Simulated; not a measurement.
# O6W2, PBE0: a self-consistent calculation at fixed positions

Program: an electronic-structure code (development build), plane waves with its own PAW datasets. The cell is strained, with displaced atoms. It was generated, and needn't be a real material.

## Input

Lengths are in Å, energies in eV and positions fractional. Keys for the starting density, mixing and convergence are left out.

```yaml
crystal:
  lattice:
    - [5.60632771, 0.0212108, 0.00254222]
    - [0.0212108, 5.57406088, 0.0092369]
    - [0.00171296, 0.00622386, 3.81075708]
  atoms:
    - { symbol: O, position: [0.24453515, 0.24182898, 0.48108309] }
    - { symbol: O, position: [0.75631712, 0.76057405, 0.5094965] }
    - { symbol: W, position: [0.23282648, 0.25014506, 0.94180253] }
    - { symbol: W, position: [0.74139568, 0.75332983, 0.09626829] }
    - { symbol: O, position: [0.00061724, 0.99940348, 0.01839066] }
    - { symbol: O, position: [0.49629831, 0.00935997, 0.01581122] }
    - { symbol: O, position: [0.50679563, 0.50633108, 0.00016298] }
    - { symbol: O, position: [0.0184694, 0.49242453, 0.99047022] }
kpoints:
  mp_grid: { grid: [2, 2, 3], shift: [0, 0, 0] }
magnetization:
  spin_polarized: false
scf:
  occupations: { method: fermi_dirac, width: 0.0147 }
hamiltonian:
  pseudopotentials: { kind: paw }
  xc: pbe0
basis:
  ecutwfc: 420
```

## Result

The hybrid ran on the mesh above. Its free energy and density were then corrected to a 3×3×5 mesh, by adding the change that a PBE run showed between the two meshes.

- Free energy: -24170.0418 eV per cell, -3021.2552 eV per atom (its zero depends on the PAW datasets)
- Valence electrons: 64
- k-points at the start of the run: 8
- Spin: not polarised

Electrons near each atom are the smooth valence density's integral over a sphere (radii in Å: O 0.95, W 1.40). The spheres may overlap, only waves up to 11 Å⁻¹ are summed, and the values aren't ionic charges.

| Atom | Electrons |
|---|---|
| O 1 | 5.87 |
| O 2 | 6.07 |
| W 3 | 13.31 |
| W 4 | 13.57 |
| O 5 | 5.75 |
| O 6 | 5.73 |
| O 7 | 5.70 |
| O 8 | 5.79 |

Long-wave Fourier components of the smooth valence density, as its integral over the cell times exp(-iG·r), in electrons:

| h k l | d, Å | Re | Im |
|---|---|---|---|
| 1 0 0 | 5.606 | 0.91 | -0.59 |
| 0 1 0 | 5.574 | 0.91 | -0.43 |
| 1 1 0 | 3.968 | -27.9 | -1.09 |
| 1 -1 0 | 3.938 | 27.9 | 2.11 |
| 0 0 1 | 3.811 | 25.5 | -2.94 |
| 1 0 1 | 3.153 | 6.13 | -0.47 |
| 0 1 1 | 3.151 | 5.65 | -2.44 |
| 1 0 -1 | 3.150 | -6.08 | -1.92 |
| 0 1 -1 | 3.141 | -6.51 | 0.32 |
| 2 0 0 | 2.803 | -4.27 | -3.37 |
| 0 2 0 | 2.787 | -4.30 | 0.03 |
| 1 1 1 | 2.752 | -2.62 | 0.43 |
| 1 1 -1 | 2.744 | -2.74 | -2.15 |
| 1 -1 -1 | 2.741 | 2.74 | 3.32 |

This state isn't known to be the ground state.
